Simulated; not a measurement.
# Mg2Ni2F10, PBE: a self-consistent calculation at fixed positions

Program: an electronic-structure code (development build), plane waves with its own PAW datasets. The cell is a known structure type with other elements put in, at an estimated volume. It was generated, and needn't be a real material.

## Input

Lengths are in Å, energies in eV and positions fractional. Keys for the starting density, mixing and convergence are left out.

```yaml
crystal:
  lattice:
    - [0.0, 0.0, 6.90458544]
    - [3.54096242, -2.98311989, 1.72614587]
    - [3.54096242, 2.98311989, -1.72614587]
  atoms:
    - { symbol: Mg, position: [0.0, 0.0, 0.0] }
    - { symbol: Mg, position: [0.5, 0.0, 0.0] }
    - { symbol: Ni, position: [0.0, 0.5, 0.5] }
    - { symbol: Ni, position: [0.5, 0.5, 0.5] }
    - { symbol: F, position: [0.0, 0.74, 0.74] }
    - { symbol: F, position: [0.5, 0.74, 0.74] }
    - { symbol: F, position: [0.0, 0.26, 0.26] }
    - { symbol: F, position: [0.5, 0.26, 0.26] }
    - { symbol: F, position: [0.25, 0.5, 0.5] }
    - { symbol: F, position: [0.75, 0.5, 0.5] }
    - { symbol: F, position: [0.355, 0.79, 0.21] }
    - { symbol: F, position: [0.855, 0.79, 0.21] }
    - { symbol: F, position: [0.145, 0.21, 0.79] }
    - { symbol: F, position: [0.645, 0.21, 0.79] }
kpoints:
  mp_grid: { grid: [3, 4, 4], shift: [0.5, 0.5, 0.5] }
magnetization:
  spin_polarized: false
scf:
  occupations: { method: fermi_dirac, width: 0.0225 }
hamiltonian:
  pseudopotentials: { kind: paw }
  xc: pbe
basis:
  ecutwfc: 420
```

## Result

- Free energy: -23612.5823 eV per cell, -1686.6130 eV per atom (its zero depends on the PAW datasets)
- Energy extrapolated to zero smearing: -23612.5787 eV per cell
- Valence electrons: 126
- k-points at the start of the run: 16
- Spin: not polarised

Electrons near each atom are the smooth valence density's integral over a sphere (radii in Å: Mg 1.40, Ni 1.38, F 0.96). The spheres may overlap, only waves up to 11 Å⁻¹ are summed, and the values aren't ionic charges.

| Atom | Electrons |
|---|---|
| Mg 1 | 9.79 |
| Mg 2 | 9.79 |
| Ni 3 | 21.07 |
| Ni 4 | 21.07 |
| F 5 | 6.85 |
| F 6 | 6.85 |
| F 7 | 6.85 |
| F 8 | 6.85 |
| F 9 | 6.88 |
| F 10 | 6.88 |
| F 11 | 6.81 |
| F 12 | 6.81 |
| F 13 | 6.81 |
| F 14 | 6.81 |

Long-wave Fourier components of the smooth valence density, as its integral over the cell times exp(-iG·r), in electrons:

| h k l | d, Å | Re | Im |
|---|---|---|---|
| 0 0 1 | 4.563 | -22.4 | 0.00 |
| 0 1 0 | 4.563 | -22.4 | 0.00 |
| 0 1 1 | 3.541 | 55.1 | 0.00 |
| 2 0 -1 | 3.103 | -25.3 | 0.00 |
| 2 1 0 | 3.103 | -25.3 | 0.00 |
| 2 0 0 | 2.988 | 46.2 | 0.00 |
| 2 1 -1 | 2.988 | 46.2 | 0.00 |
| 0 1 -1 | 2.983 | 54.4 | 0.00 |
| 2 1 1 | 2.284 | 3.71 | 0.00 |
| 2 -1 -1 | 2.284 | 3.71 | 0.00 |
| 2 0 -2 | 2.284 | 3.71 | 0.00 |
| 2 2 0 | 2.284 | 3.71 | 0.00 |
| 0 0 2 | 2.281 | 10.5 | 0.00 |
| 0 2 0 | 2.281 | 10.5 | 0.00 |

This state isn't known to be the ground state.
